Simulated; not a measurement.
# NaPb, PBEsol: a self-consistent calculation at fixed positions

Program: an electronic-structure code (development build), plane waves with its own PAW datasets. The cell is a known structure type with other elements put in, at an estimated volume. It was generated, and needn't be a real material.

## Input

Lengths are in Å, energies in eV and positions fractional. Keys for the starting density, mixing and convergence are left out.

```yaml
crystal:
  lattice:
    - [0.0, 2.991369, 2.991369]
    - [2.991369, 0.0, 2.991369]
    - [2.991369, 2.991369, 0.0]
  atoms:
    - { symbol: Na, position: [0.0, 0.0, 0.0] }
    - { symbol: Pb, position: [0.5, 0.5, 0.5] }
kpoints:
  mp_grid: { grid: [5, 5, 5], shift: [0.0, 0.0, 0.0] }
magnetization:
  spin_polarized: false
scf:
  occupations: { method: fermi_dirac }
  lower_state_search: "off"
hamiltonian:
  pseudopotentials: { kind: paw }
  xc: pbesol
basis:
  ecutwfc: 420
```

## Result

- Free energy: -13230.2142 eV per cell, -6615.1071 eV per atom (its zero depends on the PAW datasets)
- Energy extrapolated to zero smearing: -13230.1872 eV per cell
- Valence electrons: 23
- k-points at the start of the run: 10
- Spin: not polarised

Electrons near each atom are the smooth valence density's integral over a sphere (radii in Å: Na 1.40, Pb 1.40). The spheres may overlap, only waves up to 11 Å⁻¹ are summed, and the values aren't ionic charges.

| Atom | Electrons |
|---|---|
| Na 1 | 8.45 |
| Pb 2 | 12.01 |

Long-wave Fourier components of the smooth valence density, as the integral over the cell of the density times exp(-iG·r), in electrons:

| h k l | d, Å | Re | Im |
|---|---|---|---|
| 0 0 1 | 3.454 | -1.51 | 0.00 |
| 0 1 0 | 3.454 | -1.51 | 0.00 |
| 1 0 0 | 3.454 | -1.51 | 0.00 |
| 1 1 1 | 3.454 | -1.51 | 0.00 |
| 0 1 1 | 2.991 | 14.0 | 0.00 |
| 1 0 1 | 2.991 | 14.0 | 0.00 |
| 1 1 0 | 2.991 | 14.0 | 0.00 |
| 0 1 -1 | 2.115 | 10.2 | 0.00 |
| 1 0 -1 | 2.115 | 10.2 | 0.00 |
| 1 1 2 | 2.115 | 10.2 | 0.00 |
| 1 2 1 | 2.115 | 10.2 | 0.00 |
| 1 -1 0 | 2.115 | 10.2 | 0.00 |
| 2 1 1 | 2.115 | 10.2 | 0.00 |
| 0 1 2 | 1.804 | 1.40 | 0.00 |

This state isn't known to be the ground state.
